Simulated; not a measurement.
# PrNi2Si2, PBE: a self-consistent calculation at fixed positions

Program: an electronic-structure code (development build), plane waves with its own PAW datasets. The cell matches entry 1537830 of the Crystallography Open Database, at 1.005 times its volume per atom.

## Input

Lengths are in Å, energies in eV and positions fractional. Keys for the starting density, mixing and convergence are left out.

```yaml
crystal:
  lattice:
    - [-2.02498328, 2.02498328, 4.81778733]
    - [2.02498328, -2.02498328, 4.81778733]
    - [2.02498328, 2.02498328, -4.81778733]
  atoms:
    - { symbol: Pr, position: [0.0, 0.0, 0.0] }
    - { symbol: Ni, position: [0.75, 0.25, 0.5] }
    - { symbol: Ni, position: [0.25, 0.75, 0.5] }
    - { symbol: Si, position: [0.371, 0.371, 0.0] }
    - { symbol: Si, position: [0.629, 0.629, 0.0] }
kpoints:
  mp_grid: { grid: [5, 5, 6], shift: [0.5, 0.5, 0.0] }
magnetization:
  spin_polarized: true
scf:
  occupations: { method: fermi_dirac, width: 0.016 }
hamiltonian:
  pseudopotentials: { kind: paw }
  xc: pbe
basis:
  ecutwfc: 420
```

## Result

- Free energy: -19889.5451 eV per cell, -3977.9090 eV per atom (its zero depends on the PAW datasets)
- Energy extrapolated to zero smearing: -19889.5427 eV per cell
- Valence electrons: 57
- k-points at the start of the run: 48
- Spin: collinear
- Total spin moment of the cell: about 2.1 μB

Electrons near each atom are the smooth valence density's integral over a sphere (radii in Å: Pr 1.40, Ni 1.38, Si 1.40). The spheres may overlap, only waves up to 11 Å⁻¹ are summed, and the values aren't ionic charges. The spin moments are the program's own, from other spheres that don't overlap.

| Atom | Electrons | Spin moment, μB |
|---|---|---|
| Pr 1 | 10.46 | 1.94 |
| Ni 2 | 17.88 | 0.01 |
| Ni 3 | 17.88 | 0.01 |
| Si 4 | 3.64 | 0.00 |
| Si 5 | 3.64 | 0.00 |

Long-wave Fourier components of the smooth valence density, as its integral over the cell times exp(-iG·r), in electrons:

| h k l | d, Å | Re | Im |
|---|---|---|---|
| 1 1 -1 | 4.818 | -23.2 | 0.00 |
| 0 1 0 | 3.734 | 4.86 | 0.00 |
| 0 1 -1 | 3.734 | 4.86 | 0.00 |
| 1 0 0 | 3.734 | 4.86 | 0.00 |
| 1 0 -1 | 3.734 | 4.86 | 0.00 |
| 0 0 1 | 2.864 | -19.6 | 0.00 |
| 1 -1 0 | 2.864 | -19.6 | 0.00 |
| 1 2 -2 | 2.517 | 5.01 | 0.00 |
| 1 2 -1 | 2.517 | 5.01 | 0.00 |
| 2 1 -2 | 2.517 | 5.01 | 0.00 |
| 2 1 -1 | 2.517 | 5.01 | 0.00 |
| 0 2 -1 | 2.462 | 28.3 | 0.00 |
| 1 1 0 | 2.462 | 28.3 | 0.00 |
| 1 1 -2 | 2.462 | 28.3 | 0.00 |

This state isn't known to be the ground state. An open f shell has many self-consistent states, and a run often ends in a higher one.
